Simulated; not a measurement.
# Ru8Ge8Lu8, r2SCAN: a self-consistent calculation at fixed positions

Program: an electronic-structure code (development build), plane waves with its own PAW datasets. The cell is a slab in vacuum. It was generated, and needn't be a real material.

## Input

Lengths are in Å, energies in eV and positions fractional. Keys for the starting density, mixing and convergence are left out.

```yaml
crystal:
  lattice:
    - [7.21371, 0.0, 0.0]
    - [-0.170857, 6.843362, 0.0]
    - [0.0, 0.0, 23.62561202]
  atoms:
    - { symbol: Ru, position: [0.582681, 0.177966, 0.45537124] }
    - { symbol: Ru, position: [0.579218, 0.127386, 0.63444248] }
    - { symbol: Ru, position: [0.08395, 0.344632, 0.36492861] }
    - { symbol: Ru, position: [0.096704, 0.326322, 0.54754397] }
    - { symbol: Ru, position: [0.965276, 0.63957, 0.44858746] }
    - { symbol: Ru, position: [0.971754, 0.626728, 0.64022096] }
    - { symbol: Ru, position: [0.456878, 0.84565, 0.35977904] }
    - { symbol: Ru, position: [0.463826, 0.824773, 0.54134676] }
    - { symbol: Ge, position: [0.618895, 0.80785, 0.45634138] }
    - { symbol: Ge, position: [0.658956, 0.768085, 0.63785315] }
    - { symbol: Ge, position: [0.097341, 0.702442, 0.36144921] }
    - { symbol: Ge, position: [0.155004, 0.679394, 0.54664576] }
    - { symbol: Ge, position: [0.896242, 0.293445, 0.45849901] }
    - { symbol: Ge, position: [0.955956, 0.265575, 0.63291456] }
    - { symbol: Ge, position: [0.393704, 0.198302, 0.36635744] }
    - { symbol: Ge, position: [0.416351, 0.174674, 0.54334457] }
    - { symbol: Lu, position: [0.334404, 0.487092, 0.45557182] }
    - { symbol: Lu, position: [0.341744, 0.47522, 0.63905664] }
    - { symbol: Lu, position: [0.826536, 0.004888, 0.36377467] }
    - { symbol: Lu, position: [0.826852, 0.981002, 0.54089046] }
    - { symbol: Lu, position: [0.232532, 0.98025, 0.45244484] }
    - { symbol: Lu, position: [0.232532, 0.96298, 0.63837019] }
    - { symbol: Lu, position: [0.682126, 0.513834, 0.36551996] }
    - { symbol: Lu, position: [0.712002, 0.481644, 0.53858977] }
kpoints:
  mp_grid: { grid: [3, 3, 1], shift: [0.5, 0.5, 0.0] }
magnetization:
  spin_polarized: false
scf:
  occupations: { method: gaussian, width: 0.2362 }
  lower_state_search: "off"
hamiltonian:
  pseudopotentials: { kind: paw }
  xc: r2scan
efield:
  axis: 3
  dipole_correction: true
  amplitude: -0.076
basis:
  ecutwfc: 500
```

## Result

- Free energy: -199503.3322 eV per cell, -8312.6388 eV per atom (its zero depends on the PAW datasets)
- Energy extrapolated to zero smearing: -199503.1079 eV per cell
- Valence electrons: 440
- k-points at the start of the run: 5
- Spin: not polarised

Electrons near each atom are the smooth valence density's integral over a sphere (radii in Å: Ru 1.40, Ge 1.40, Lu 1.40). The spheres may overlap, only waves up to 11 Å⁻¹ are summed, and the values aren't ionic charges.

| Atom | Electrons |
|---|---|
| Ru 1 | 15.54 |
| Ru 2 | 15.12 |
| Ru 3 | 15.16 |
| Ru 4 | 15.45 |
| Ru 5 | 15.36 |
| Ru 6 | 15.13 |
| Ru 7 | 15.14 |
| Ru 8 | 15.49 |
| Ge 9 | 13.46 |
| Ge 10 | 13.04 |
| Ge 11 | 13.24 |
| Ge 12 | 13.35 |
| Ge 13 | 13.48 |
| Ge 14 | 13.21 |
| Ge 15 | 13.23 |
| Ge 16 | 13.49 |
| Lu 17 | 23.00 |
| Lu 18 | 22.84 |
| Lu 19 | 22.83 |
| Lu 20 | 22.95 |
| Lu 21 | 23.00 |
| Lu 22 | 22.88 |
| Lu 23 | 22.84 |
| Lu 24 | 22.97 |

Long-wave Fourier components of the smooth valence density, as its integral over the cell times exp(-iG·r), in electrons:

| h k l | d, Å | Re | Im |
|---|---|---|---|
| 0 0 1 | 23.626 | -352 | -1.55 |
| 0 0 2 | 11.813 | 150 | 3.97 |
| 0 0 3 | 7.875 | 35.0 | -6.38 |
| 1 0 0 | 7.212 | -10.6 | -5.36 |
| 1 0 1 | 6.897 | 26.9 | 2.25 |
| 1 0 -1 | 6.897 | -7.78 | 3.41 |
| 0 1 0 | 6.843 | -1.44 | 2.06 |
| 0 1 1 | 6.573 | 1.57 | -0.31 |
| 0 1 -1 | 6.573 | 1.27 | 0.77 |
| 1 0 2 | 6.155 | -25.0 | 2.49 |
| 1 0 -2 | 6.155 | 10.6 | 2.93 |
| 0 1 2 | 5.921 | -1.72 | -5.15 |
| 0 1 -2 | 5.921 | -1.03 | -4.13 |
| 0 0 4 | 5.906 | -99.1 | 6.62 |

This state isn't known to be the ground state.
